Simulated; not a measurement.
# Sc4Ge8, PBE with spin-orbit coupling: a self-consistent calculation at fixed positions

Program: an electronic-structure code (development build), plane waves with its own PAW datasets. The cell is a known structure type with other elements put in, at an estimated volume. It was generated, and needn't be a real material.

## Input

Lengths are in Å, energies in eV and positions fractional. Keys for the starting density, mixing and convergence are left out.

```yaml
crystal:
  lattice:
    - [0.0, 3.865796, 0.0]
    - [3.865796, 0.0, 0.0]
    - [1.932898, 1.932898, -14.173217]
  atoms:
    - { symbol: Sc, position: [0.4516, 0.2016, 0.5968] }
    - { symbol: Sc, position: [0.2016, 0.4516, 0.0968] }
    - { symbol: Sc, position: [0.5484, 0.7984, 0.4032] }
    - { symbol: Sc, position: [0.7984, 0.5484, 0.9032] }
    - { symbol: Ge, position: [0.2832, 0.0332, 0.9336] }
    - { symbol: Ge, position: [0.0332, 0.2832, 0.4336] }
    - { symbol: Ge, position: [0.7168, 0.9668, 0.0664] }
    - { symbol: Ge, position: [0.9668, 0.7168, 0.5664] }
    - { symbol: Ge, position: [0.625, 0.375, 0.25] }
    - { symbol: Ge, position: [0.375, 0.625, 0.75] }
    - { symbol: Ge, position: [0.875, 0.125, 0.75] }
    - { symbol: Ge, position: [0.125, 0.875, 0.25] }
kpoints:
  mp_grid: { grid: [5, 5, 2], shift: [0.5, 0.5, 0.5] }
magnetization:
  noncollinear: true
  spin_orbit: true
scf:
  occupations: { method: gaussian, width: 0.0103 }
hamiltonian:
  pseudopotentials: { kind: paw_fr }
  xc: pbe
basis:
  ecutwfc: 420
```

## Result

- Free energy: -42910.7459 eV per cell, -3575.8955 eV per atom (its zero depends on the PAW datasets)
- Energy extrapolated to zero smearing: -42910.7457 eV per cell
- Valence electrons: 156
- k-points at the start of the run: 15
- Spin: spinor wavefunctions, with every site's spin moment under 0.01 μB

Electrons near each atom are the smooth valence density's integral over a sphere (radii in Å: Sc 1.40, Ge 1.40). The spheres may overlap, only waves up to 11 Å⁻¹ are summed, and the values aren't ionic charges.

| Atom | Electrons |
|---|---|
| Sc 1 | 9.68 |
| Sc 2 | 9.68 |
| Sc 3 | 9.68 |
| Sc 4 | 9.68 |
| Ge 5 | 13.06 |
| Ge 6 | 13.06 |
| Ge 7 | 13.06 |
| Ge 8 | 13.06 |
| Ge 9 | 12.96 |
| Ge 10 | 12.96 |
| Ge 11 | 12.94 |
| Ge 12 | 12.94 |

Long-wave Fourier components of the smooth valence density, as the integral over the cell of the density times exp(-iG·r), in electrons:

| h k l | d, Å | Re | Im |
|---|---|---|---|
| 0 0 2 | 7.087 | -3.37 | 0.00 |
| 0 1 0 | 3.830 | 6.85 | 0.00 |
| 0 1 1 | 3.830 | 6.85 | 0.00 |
| 1 0 0 | 3.830 | 6.85 | 0.00 |
| 1 0 1 | 3.830 | -6.85 | 0.00 |
| 0 1 2 | 3.578 | 9.24 | 0.00 |
| 0 1 -1 | 3.578 | 9.24 | 0.00 |
| 1 0 2 | 3.578 | 9.24 | 0.00 |
| 1 0 -1 | 3.578 | -9.24 | 0.00 |
| 0 0 4 | 3.543 | 16.0 | 0.00 |
| 0 1 3 | 3.194 | 5.40 | 0.00 |
| 0 1 -2 | 3.194 | 5.40 | 0.00 |
| 1 0 3 | 3.194 | -5.40 | 0.00 |
| 1 0 -2 | 3.194 | 5.40 | 0.00 |

This state isn't known to be the ground state.
